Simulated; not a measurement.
# Rb3F6Tl, r2SCAN: a self-consistent calculation at fixed positions

Program: an electronic-structure code (development build), plane waves with its own PAW datasets. The cell is a slab in vacuum. It was generated, and needn't be a real material.

## Input

Lengths are in Å, energies in eV and positions fractional. Keys for the starting density, mixing and convergence are left out.

```yaml
crystal:
  lattice:
    - [6.474924, 0.0, 0.0]
    - [0.297442, -6.714572, 0.0]
    - [0.0, 0.0, 19.71840091]
  atoms:
    - { symbol: Rb, position: [0.624049, 0.621442, 0.4442223] }
    - { symbol: F, position: [0.64875, 0.615544, 0.56893056] }
    - { symbol: F, position: [0.089997, 0.129755, 0.52500662] }
    - { symbol: Rb, position: [0.617423, 0.106827, 0.5603283] }
    - { symbol: Rb, position: [0.140925, 0.613376, 0.54649426] }
    - { symbol: F, position: [0.411823, 0.144355, 0.43995821] }
    - { symbol: F, position: [0.091205, 0.387, 0.44032273] }
    - { symbol: F, position: [0.800831, 0.113291, 0.43294645] }
    - { symbol: F, position: [0.154299, 0.822045, 0.44267506] }
    - { symbol: Tl, position: [0.12938, 0.133607, 0.43106944] }
kpoints:
  mp_grid: { grid: [3, 3, 1], shift: [0.0, 0.5, 0.0] }
magnetization:
  spin_polarized: false
scf:
  occupations: { method: fermi_dirac }
  lower_state_search: "off"
hamiltonian:
  pseudopotentials: { kind: paw }
  xc: r2scan
efield:
  axis: 3
  dipole_correction: true
  amplitude: 0.144
basis:
  ecutwfc: 500
```

## Result

- Free energy: -26152.8506 eV per cell, -2615.2851 eV per atom (its zero depends on the PAW datasets)
- Energy extrapolated to zero smearing: -26152.8506 eV per cell
- Valence electrons: 82
- k-points at the start of the run: 5
- Spin: not polarised

Electrons near each atom are the smooth valence density's integral over a sphere (radii in Å: Rb 1.40, F 0.96, Tl 1.40). The spheres may overlap, only waves up to 11 Å⁻¹ are summed, and the values aren't ionic charges.

| Atom | Electrons |
|---|---|
| Rb 1 | 7.46 |
| F 2 | 6.69 |
| F 3 | 6.84 |
| Rb 4 | 7.44 |
| Rb 5 | 7.47 |
| F 6 | 6.83 |
| F 7 | 6.95 |
| F 8 | 6.71 |
| F 9 | 6.73 |
| Tl 10 | 12.71 |

Long-wave Fourier components of the smooth valence density, as its integral over the cell times exp(-iG·r), in electrons:

| h k l | d, Å | Re | Im |
|---|---|---|---|
| 0 0 1 | 19.718 | -75.6 | -9.12 |
| 0 0 2 | 9.859 | 58.0 | 16.2 |
| 0 1 0 | 6.715 | 8.97 | -11.4 |
| 0 0 3 | 6.573 | -33.4 | -19.7 |
| 1 0 0 | 6.469 | 9.15 | -7.92 |
| 0 1 1 | 6.356 | -14.0 | 5.32 |
| 0 1 -1 | 6.356 | -2.42 | 15.5 |
| 1 0 1 | 6.146 | -14.3 | 2.73 |
| 1 0 -1 | 6.146 | -3.31 | 12.8 |
| 0 1 2 | 5.550 | 16.4 | 1.06 |
| 0 1 -2 | 5.550 | -3.92 | -16.8 |
| 1 0 2 | 5.408 | 17.4 | 1.43 |
| 1 0 -2 | 5.408 | -1.84 | -15.8 |
| 0 0 4 | 4.930 | 7.46 | 19.3 |

This state isn't known to be the ground state.
